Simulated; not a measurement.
# Bi4Te4S4, PBE: a self-consistent calculation at fixed positions

Program: an electronic-structure code (development build), plane waves with its own PAW datasets. The cell is a known structure type with other elements put in, then strained and with its atoms displaced. It was generated, and needn't be a real material.

## Input

Lengths are in Å, energies in eV and positions fractional. Keys for the starting density, mixing and convergence are left out.

```yaml
crystal:
  lattice:
    - [0.000769, 5.518193, 5.518699]
    - [5.518233, 0.001806, 5.517661]
    - [5.518104, 5.517027, 0.001935]
  atoms:
    - { symbol: Bi, position: [0.363527, 0.387985, 0.436592] }
    - { symbol: Bi, position: [0.804173, 0.37398, 0.443951] }
    - { symbol: Bi, position: [0.452982, 0.382376, 0.778061] }
    - { symbol: Bi, position: [0.411669, 0.799673, 0.38427] }
    - { symbol: Te, position: [0.102517, 0.123891, 0.142355] }
    - { symbol: Te, position: [0.595475, 0.103732, 0.145038] }
    - { symbol: Te, position: [0.115698, 0.134846, 0.62294] }
    - { symbol: Te, position: [0.16426, 0.621105, 0.098702] }
    - { symbol: S, position: [0.618911, 0.654228, 0.629228] }
    - { symbol: S, position: [0.092279, 0.620304, 0.635652] }
    - { symbol: S, position: [0.613059, 0.634147, 0.115432] }
    - { symbol: S, position: [0.614442, 0.115742, 0.657941] }
kpoints:
  mp_grid: { grid: [3, 3, 3], shift: [0.0, 0.0, 0.0] }
magnetization:
  spin_polarized: false
scf:
  occupations: { method: gaussian, width: 0.1428 }
  lower_state_search: "off"
hamiltonian:
  pseudopotentials: { kind: paw }
  xc: pbe
basis:
  ecutwfc: 420
```

## Result

- Free energy: -81106.1373 eV per cell, -6758.8448 eV per atom (its zero depends on the PAW datasets)
- Energy extrapolated to zero smearing: -81106.0900 eV per cell
- Valence electrons: 148
- k-points at the start of the run: 14
- Spin: not polarised

Electrons near each atom are the smooth valence density's integral over a sphere (radii in Å: Bi 1.40, Te 1.40, S 1.32). The spheres may overlap, only waves up to 11 Å⁻¹ are summed, and the values aren't ionic charges.

| Atom | Electrons |
|---|---|
| Bi 1 | 12.99 |
| Bi 2 | 13.03 |
| Bi 3 | 13.22 |
| Bi 4 | 13.00 |
| Te 5 | 13.99 |
| Te 6 | 14.10 |
| Te 7 | 14.15 |
| Te 8 | 13.98 |
| S 9 | 5.35 |
| S 10 | 5.27 |
| S 11 | 5.27 |
| S 12 | 5.61 |

Long-wave Fourier components of the smooth valence density, as its integral over the cell times exp(-iG·r), in electrons:

| h k l | d, Å | Re | Im |
|---|---|---|---|
| 1 1 1 | 6.372 | -11.6 | 24.7 |
| 1 0 0 | 6.371 | -16.6 | -22.5 |
| 0 1 0 | 6.370 | -9.91 | -24.6 |
| 0 0 1 | 6.370 | -17.7 | -17.2 |
| 0 1 1 | 5.518 | 17.9 | 0.34 |
| 1 1 0 | 5.517 | 12.7 | -1.13 |
| 1 0 1 | 5.517 | 4.37 | -0.97 |
| 2 1 1 | 3.902 | 1.40 | -15.0 |
| 1 2 1 | 3.902 | 2.68 | 4.08 |
| 1 1 2 | 3.901 | 3.95 | 0.07 |
| 1 0 -1 | 3.901 | 6.93 | -1.67 |
| 1 -1 0 | 3.901 | 2.39 | 5.43 |
| 0 1 -1 | 3.900 | 1.79 | 14.1 |
| 2 2 1 | 3.328 | -6.18 | 23.0 |

This state isn't known to be the ground state.
